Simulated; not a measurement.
# Cd2As8, PBE: a self-consistent calculation at fixed positions

Program: an electronic-structure code (development build), plane waves with its own PAW datasets. The cell is a known structure type with other elements put in, then strained and with its atoms displaced. It was generated, and needn't be a real material.

## Input

Lengths are in Å, energies in eV and positions fractional. Keys for the starting density, mixing and convergence are left out.

```yaml
crystal:
  lattice:
    - [5.622614, -0.02022, -0.001369]
    - [2.832503, -5.898302, 0.021974]
    - [2.172475, 0.01435, -5.763466]
  atoms:
    - { symbol: Cd, position: [0.049996, 0.879361, 0.751835] }
    - { symbol: Cd, position: [0.941434, 0.129986, 0.242281] }
    - { symbol: As, position: [0.366565, 0.822935, 0.322204] }
    - { symbol: As, position: [0.814119, 0.817914, 0.179702] }
    - { symbol: As, position: [0.643235, 0.170829, 0.675839] }
    - { symbol: As, position: [0.187883, 0.178508, 0.814514] }
    - { symbol: As, position: [0.503411, 0.559748, 0.797692] }
    - { symbol: As, position: [0.94011, 0.558464, 0.68947] }
    - { symbol: As, position: [0.513392, 0.449588, 0.18707] }
    - { symbol: As, position: [0.049848, 0.446419, 0.305153] }
kpoints:
  mp_grid: { grid: [4, 3, 3], shift: [0.5, 0.5, 0.0] }
magnetization:
  spin_polarized: false
scf:
  occupations: { method: fermi_dirac }
  lower_state_search: "off"
hamiltonian:
  pseudopotentials: { kind: paw }
  xc: pbe
basis:
  ecutwfc: 420
```

## Result

- Free energy: -55353.2457 eV per cell, -5535.3246 eV per atom (its zero depends on the PAW datasets)
- Energy extrapolated to zero smearing: -55353.2041 eV per cell
- Valence electrons: 160
- k-points at the start of the run: 18
- Spin: not polarised

Electrons near each atom are the smooth valence density's integral over a sphere (radii in Å: Cd 1.40, As 1.40). The spheres may overlap, only waves up to 11 Å⁻¹ are summed, and the values aren't ionic charges.

| Atom | Electrons |
|---|---|
| Cd 1 | 19.25 |
| Cd 2 | 19.22 |
| As 3 | 14.33 |
| As 4 | 14.34 |
| As 5 | 14.32 |
| As 6 | 14.30 |
| As 7 | 14.33 |
| As 8 | 14.39 |
| As 9 | 14.30 |
| As 10 | 14.33 |

Long-wave Fourier components of the smooth valence density, as its integral over the cell times exp(-iG·r), in electrons:

| h k l | d, Å | Re | Im |
|---|---|---|---|
| 0 1 0 | 5.888 | -1.24 | 0.74 |
| 0 0 1 | 5.763 | -0.21 | 0.41 |
| 1 1 0 | 4.820 | 21.7 | -2.63 |
| 1 0 0 | 4.786 | 23.7 | 3.35 |
| 1 1 1 | 4.468 | -4.42 | -0.10 |
| 1 0 1 | 4.461 | 3.18 | 0.33 |
| 0 1 -1 | 4.134 | -0.55 | -1.82 |
| 0 1 1 | 4.103 | 1.04 | 1.02 |
| 1 1 -1 | 3.224 | 15.0 | -0.35 |
| 1 0 -1 | 3.206 | -10.6 | 0.29 |
| 1 2 0 | 3.160 | 13.1 | 1.39 |
| 1 -1 0 | 3.132 | 15.7 | 0.13 |
| 1 2 1 | 3.048 | -66.6 | 0.81 |
| 1 -1 1 | 3.042 | 63.8 | 2.41 |

This state isn't known to be the ground state.
